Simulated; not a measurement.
# HCs2F6, revPBE: a self-consistent calculation at fixed positions

Program: an electronic-structure code (development build), plane waves with its own PAW datasets. The cell is a known structure type with other elements put in, then strained and with its atoms displaced. It was generated, and needn't be a real material.

## Input

Lengths are in Å, energies in eV and positions fractional. Keys for the starting density, mixing and convergence are left out.

```yaml
crystal:
  lattice:
    - [6.051972, 0.058301, -0.112587]
    - [-2.975496, 5.45427, 0.040163]
    - [-0.090678, -0.015001, 4.96141]
  atoms:
    - { symbol: H, position: [0.00798, 0.999307, 0.997366] }
    - { symbol: Cs, position: [0.674773, 0.340044, 0.306221] }
    - { symbol: Cs, position: [0.321419, 0.661943, 0.677491] }
    - { symbol: F, position: [0.14399, 0.852762, 0.212073] }
    - { symbol: F, position: [0.145879, 0.283008, 0.210966] }
    - { symbol: F, position: [0.714686, 0.856056, 0.208366] }
    - { symbol: F, position: [0.859396, 0.146189, 0.797969] }
    - { symbol: F, position: [0.274829, 0.132352, 0.780192] }
    - { symbol: F, position: [0.857166, 0.713221, 0.800656] }
kpoints:
  mp_grid: { grid: [4, 4, 4], shift: [0.5, 0.5, 0.5] }
magnetization:
  spin_polarized: false
scf:
  occupations: { method: fermi_dirac }
  lower_state_search: "off"
hamiltonian:
  pseudopotentials: { kind: paw }
  xc: revpbe
basis:
  ecutwfc: 420
```

## Result

- Free energy: -16223.5874 eV per cell, -1802.6208 eV per atom (its zero depends on the PAW datasets)
- Energy extrapolated to zero smearing: -16223.2485 eV per cell
- Valence electrons: 61
- k-points at the start of the run: 32
- Spin: not polarised

Electrons near each atom are the smooth valence density's integral over a sphere (radii in Å: H 0.66, Cs 1.40, F 0.96). The spheres may overlap, only waves up to 11 Å⁻¹ are summed, and the values aren't ionic charges.

| Atom | Electrons |
|---|---|
| H 1 | 0.28 |
| Cs 2 | 6.70 |
| Cs 3 | 6.70 |
| F 4 | 6.48 |
| F 5 | 6.48 |
| F 6 | 6.47 |
| F 7 | 6.47 |
| F 8 | 6.47 |
| F 9 | 6.48 |

Long-wave Fourier components of the smooth valence density, as its integral over the cell times exp(-iG·r), in electrons:

| h k l | d, Å | Re | Im |
|---|---|---|---|
| 0 1 0 | 5.483 | 7.67 | 0.34 |
| 1 0 0 | 5.338 | 9.06 | -0.35 |
| 1 -1 0 | 5.255 | 7.68 | -0.31 |
| 0 0 1 | 4.959 | 5.97 | -0.36 |
| 1 0 -1 | 3.699 | 5.01 | 0.74 |
| 0 1 -1 | 3.688 | 4.90 | -0.24 |
| 0 1 1 | 3.668 | 5.34 | 0.54 |
| 1 -1 -1 | 3.660 | 5.02 | 0.06 |
| 1 0 1 | 3.571 | 5.48 | 1.83 |
| 1 -1 1 | 3.555 | 5.37 | -0.09 |
| 1 1 0 | 3.154 | -1.59 | -0.76 |
| 1 -2 0 | 3.103 | -2.13 | 0.19 |
| 2 -1 0 | 3.024 | -2.15 | -0.24 |
| 0 2 0 | 2.741 | -15.6 | -0.33 |

This state isn't known to be the ground state.
